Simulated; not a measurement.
# Pt3ZnHf2, LDA: a self-consistent calculation at fixed positions

Program: an electronic-structure code (development build), plane waves with its own PAW datasets. The cell is a known structure type with other elements put in, at an estimated volume, with no exact symmetry. It was generated, and needn't be a real material.

## Input

Lengths are in Å, energies in eV and positions fractional. Keys for the starting density, mixing and convergence are left out.

```yaml
crystal:
  lattice:
    - [3.62754658, 0.02253294, -0.00878112]
    - [0.02253294, 3.63929338, -0.03098745]
    - [-0.01924569, -0.06791231, 8.07147231]
  atoms:
    - { symbol: Pt, position: [0.448016, 0.505782, 0.009489] }
    - { symbol: Zn, position: [0.983973, 0.946184, 0.98514] }
    - { symbol: Hf, position: [0.002599, 0.45362, 0.734161] }
    - { symbol: Hf, position: [0.557713, 0.00545, 0.267475] }
    - { symbol: Pt, position: [0.033675, 0.479779, 0.394261] }
    - { symbol: Pt, position: [0.499933, 0.027787, 0.61958] }
kpoints:
  mp_grid: { grid: [5, 5, 3], shift: [0.5, 0.0, 0.0] }
magnetization:
  spin_polarized: false
scf:
  occupations: { method: fermi_dirac }
  lower_state_search: "off"
hamiltonian:
  pseudopotentials: { kind: paw }
  xc: lda
basis:
  ecutwfc: 420
```

## Result

- Free energy: -70938.2851 eV per cell, -11823.0475 eV per atom (its zero depends on the PAW datasets)
- Energy extrapolated to zero smearing: -70938.2295 eV per cell
- Valence electrons: 118
- k-points at the start of the run: 38
- Spin: not polarised

Electrons near each atom are the smooth valence density's integral over a sphere (radii in Å: Pt 1.40, Zn 1.40, Hf 1.40). The spheres may overlap, only waves up to 11 Å⁻¹ are summed, and the values aren't ionic charges.

| Atom | Electrons |
|---|---|
| Pt 1 | 17.19 |
| Zn 2 | 11.77 |
| Hf 3 | 24.21 |
| Hf 4 | 24.06 |
| Pt 5 | 17.08 |
| Pt 6 | 17.13 |

Long-wave Fourier components of the smooth valence density, as its integral over the cell times exp(-iG·r), in electrons:

| h k l | d, Å | Re | Im |
|---|---|---|---|
| 0 0 1 | 8.070 | -2.53 | 1.20 |
| 0 0 2 | 4.035 | -12.8 | 0.26 |
| 0 1 0 | 3.639 | -3.24 | -6.56 |
| 1 0 0 | 3.627 | -1.76 | 0.78 |
| 0 1 -1 | 3.338 | -7.97 | 26.0 |
| 1 0 -1 | 3.314 | -7.78 | -23.4 |
| 1 0 1 | 3.303 | 2.17 | 20.1 |
| 0 1 1 | 3.296 | 1.90 | -12.4 |
| 0 1 -2 | 2.725 | -2.87 | 17.6 |
| 1 0 -2 | 2.704 | -1.04 | -23.2 |
| 1 0 2 | 2.691 | -0.74 | 6.91 |
| 0 0 3 | 2.690 | 37.4 | -1.06 |
| 0 1 2 | 2.680 | -6.28 | -2.12 |
| 1 1 0 | 2.585 | -31.9 | 10.1 |

This state isn't known to be the ground state.
